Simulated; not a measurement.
# CaCuO2, r2SCAN: a self-consistent calculation at fixed positions

Program: an electronic-structure code (development build), plane waves with its own PAW datasets. The cell matches entry 1525980 of the Crystallography Open Database, at 0.990 times its volume per atom.

## Input

Lengths are in Å, energies in eV and positions fractional. Keys for the starting density, mixing and convergence are left out.

```yaml
crystal:
  lattice:
    - [3.88423147, 0.0, 0.0]
    - [0.0, 3.88423147, 0.0]
    - [0.0, 0.0, 3.20047915]
  atoms:
    - { symbol: Ca, position: [0.5, 0.5, 0.5] }
    - { symbol: Cu, position: [0.0, 0.0, 0.0] }
    - { symbol: O, position: [0.0, 0.5, 0.0] }
    - { symbol: O, position: [0.5, 0.0, 0.0] }
kpoints:
  mp_grid: { grid: [5, 5, 6], shift: [0.5, 0.5, 0.5] }
magnetization:
  spin_polarized: false
scf:
  occupations: { method: gaussian, width: 0.2569 }
  lower_state_search: "off"
hamiltonian:
  pseudopotentials: { kind: paw }
  xc: r2scan
basis:
  ecutwfc: 500
```

## Result

- Free energy: -9592.8144 eV per cell, -2398.2036 eV per atom (its zero depends on the PAW datasets)
- Energy extrapolated to zero smearing: -9592.7920 eV per cell
- Valence electrons: 41
- k-points at the start of the run: 18
- Spin: not polarised

Electrons near each atom are the smooth valence density's integral over a sphere (radii in Å: Ca 1.40, Cu 1.40, O 0.95). The spheres may overlap, only waves up to 11 Å⁻¹ are summed, and the values aren't ionic charges.

| Atom | Electrons |
|---|---|
| Ca 1 | 8.57 |
| Cu 2 | 19.12 |
| O 3 | 5.72 |
| O 4 | 5.72 |

Long-wave Fourier components of the smooth valence density, as its integral over the cell times exp(-iG·r), in electrons:

| h k l | d, Å | Re | Im |
|---|---|---|---|
| 0 1 0 | 3.884 | 9.08 | 0.00 |
| 1 0 0 | 3.884 | 9.08 | 0.00 |
| 0 0 1 | 3.200 | 18.4 | 0.00 |
| 1 1 0 | 2.747 | 10.5 | 0.00 |
| 1 -1 0 | 2.747 | 10.5 | 0.00 |
| 0 1 1 | 2.470 | 17.8 | 0.00 |
| 0 1 -1 | 2.470 | 17.8 | 0.00 |
| 1 0 1 | 2.470 | 17.8 | 0.00 |
| 1 0 -1 | 2.470 | 17.8 | 0.00 |
| 1 1 1 | 2.084 | 1.59 | 0.00 |
| 1 1 -1 | 2.084 | 1.59 | 0.00 |
| 1 -1 1 | 2.084 | 1.59 | 0.00 |
| 1 -1 -1 | 2.084 | 1.59 | 0.00 |
| 0 2 0 | 1.942 | 20.4 | 0.00 |

This state isn't known to be the ground state.
